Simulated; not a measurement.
# Si4Ru4Eu2, PBE: a self-consistent calculation at fixed positions

Program: an electronic-structure code (development build), plane waves with its own PAW datasets. The cell is a known structure type with other elements put in, at an estimated volume. It was generated, and needn't be a real material.

## Input

Lengths are in Å, energies in eV and positions fractional. Keys for the starting density, mixing and convergence are left out.

```yaml
crystal:
  lattice:
    - [0.0, 5.036146, 3.241719]
    - [0.0, -5.036146, 3.241719]
    - [5.752515, 0.0, -3.241719]
  atoms:
    - { symbol: Si, position: [0.699, 0.801, 0.25] }
    - { symbol: Si, position: [0.051, 0.449, 0.25] }
    - { symbol: Si, position: [0.301, 0.199, 0.75] }
    - { symbol: Si, position: [0.949, 0.551, 0.75] }
    - { symbol: Ru, position: [0.74475, 0.49475, 0.9895] }
    - { symbol: Ru, position: [0.00525, 0.75525, 0.5105] }
    - { symbol: Ru, position: [0.25525, 0.50525, 0.0105] }
    - { symbol: Ru, position: [0.99475, 0.24475, 0.4895] }
    - { symbol: Eu, position: [0.375, 0.125, 0.25] }
    - { symbol: Eu, position: [0.625, 0.875, 0.75] }
kpoints:
  mp_grid: { grid: [4, 4, 3], shift: [0.5, 0.5, 0.5] }
magnetization:
  spin_polarized: false
scf:
  occupations: { method: methfessel_paxton, width: 0.0195 }
  lower_state_search: "off"
hamiltonian:
  pseudopotentials: { kind: paw }
  xc: pbe
basis:
  ecutwfc: 420
```

## Result

- Free energy: -43583.4866 eV per cell, -4358.3487 eV per atom (its zero depends on the PAW datasets)
- Energy extrapolated to zero smearing: -43583.4868 eV per cell
- Valence electrons: 114
- k-points at the start of the run: 16
- Spin: not polarised

Electrons near each atom are the smooth valence density's integral over a sphere (radii in Å: Si 1.40, Ru 1.40, Eu 1.40). The spheres may overlap, only waves up to 11 Å⁻¹ are summed, and the values aren't ionic charges.

| Atom | Electrons |
|---|---|
| Si 1 | 4.15 |
| Si 2 | 4.15 |
| Si 3 | 4.15 |
| Si 4 | 4.15 |
| Ru 5 | 15.61 |
| Ru 6 | 15.61 |
| Ru 7 | 15.61 |
| Ru 8 | 15.61 |
| Eu 9 | 14.65 |
| Eu 10 | 14.65 |

Long-wave Fourier components of the smooth valence density, as the integral over the cell of the density times exp(-iG·r), in electrons:

| h k l | d, Å | Re | Im |
|---|---|---|---|
| 0 1 0 | 4.927 | -9.94 | 0.00 |
| 0 1 -1 | 4.927 | -9.94 | 0.00 |
| 1 0 0 | 4.927 | 9.94 | 0.00 |
| 1 0 -1 | 4.927 | -9.94 | 0.00 |
| 1 -1 1 | 3.789 | -15.4 | 0.00 |
| 1 -1 -1 | 3.789 | 15.4 | 0.00 |
| 0 1 1 | 3.137 | -34.7 | 0.00 |
| 0 1 -2 | 3.137 | -34.7 | 0.00 |
| 1 0 1 | 3.137 | -34.7 | 0.00 |
| 1 0 -2 | 3.137 | 34.7 | 0.00 |
| 1 -2 0 | 2.886 | -2.30 | 0.00 |
| 1 -2 1 | 2.886 | 2.30 | 0.00 |
| 2 -1 0 | 2.886 | 2.30 | 0.00 |
| 2 -1 -1 | 2.886 | 2.30 | 0.00 |

A later search on this cell and these settings reached a state 1.9 meV per atom lower, so the state above isn't the ground state. Spin polarisation was switched off, and a magnetic state may lie much lower.
